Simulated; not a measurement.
# Y2Ge2Al2, r2SCAN: a self-consistent calculation at fixed positions

Program: an electronic-structure code (development build), plane waves with its own PAW datasets. The cell is strained, with displaced atoms. It was generated, and needn't be a real material.

## Input

Lengths are in Å, energies in eV and positions fractional. Keys for the starting density, mixing and convergence are left out.

```yaml
crystal:
  lattice:
    - [3.984763, 0.032146, -0.027886]
    - [1.950953, -5.343392, 0.037922]
    - [0.039688, 0.057276, -5.879832]
  atoms:
    - { symbol: "Y", position: [0.290013, 0.411545, 0.764755] }
    - { symbol: "Y", position: [0.719683, 0.609443, 0.263868] }
    - { symbol: Ge, position: [0.622878, 0.780347, 0.754237] }
    - { symbol: Ge, position: [0.381835, 0.202694, 0.222629] }
    - { symbol: Al, position: [0.995737, 0.989128, 0.001133] }
    - { symbol: Al, position: [0.984439, 0.00164, 0.506212] }
kpoints:
  mp_grid: { grid: [5, 4, 3], shift: [0.5, 0.0, 0.0] }
magnetization:
  spin_polarized: false
scf:
  occupations: { method: fermi_dirac }
  lower_state_search: "off"
hamiltonian:
  pseudopotentials: { kind: paw }
  xc: r2scan
basis:
  ecutwfc: 500
```

## Result

- Free energy: -17410.0033 eV per cell, -2901.6672 eV per atom (its zero depends on the PAW datasets)
- Energy extrapolated to zero smearing: -17409.9667 eV per cell
- Valence electrons: 56
- k-points at the start of the run: 31
- Spin: not polarised

Electrons near each atom are the smooth valence density's integral over a sphere (radii in Å: Y 1.40, Ge 1.40, Al 1.40). The spheres may overlap, only waves up to 11 Å⁻¹ are summed, and the values aren't ionic charges.

| Atom | Electrons |
|---|---|
| Y 1 | 8.86 |
| Y 2 | 8.84 |
| Ge 3 | 13.18 |
| Ge 4 | 13.13 |
| Al 5 | 2.12 |
| Al 6 | 1.97 |

Long-wave Fourier components of the smooth valence density, as its integral over the cell times exp(-iG·r), in electrons:

| h k l | d, Å | Re | Im |
|---|---|---|---|
| 0 0 1 | 5.879 | 2.53 | 0.23 |
| 0 1 0 | 5.358 | -4.04 | 1.33 |
| 0 1 -1 | 3.999 | 14.0 | -0.56 |
| 0 1 1 | 3.923 | -12.9 | -3.75 |
| 1 0 0 | 3.754 | -16.6 | 0.45 |
| 1 1 0 | 3.716 | -21.3 | -0.01 |
| 1 0 1 | 3.192 | -4.48 | -2.24 |
| 1 1 1 | 3.149 | -0.87 | 2.94 |
| 1 0 -1 | 3.136 | 1.58 | -1.79 |
| 1 1 -1 | 3.132 | -2.39 | 0.36 |
| 0 0 2 | 2.939 | -27.8 | -0.97 |
| 1 -1 0 | 2.680 | 16.1 | -0.35 |
| 0 2 0 | 2.679 | -12.7 | -2.06 |
| 1 2 0 | 2.639 | 13.5 | -0.63 |

This state isn't known to be the ground state.
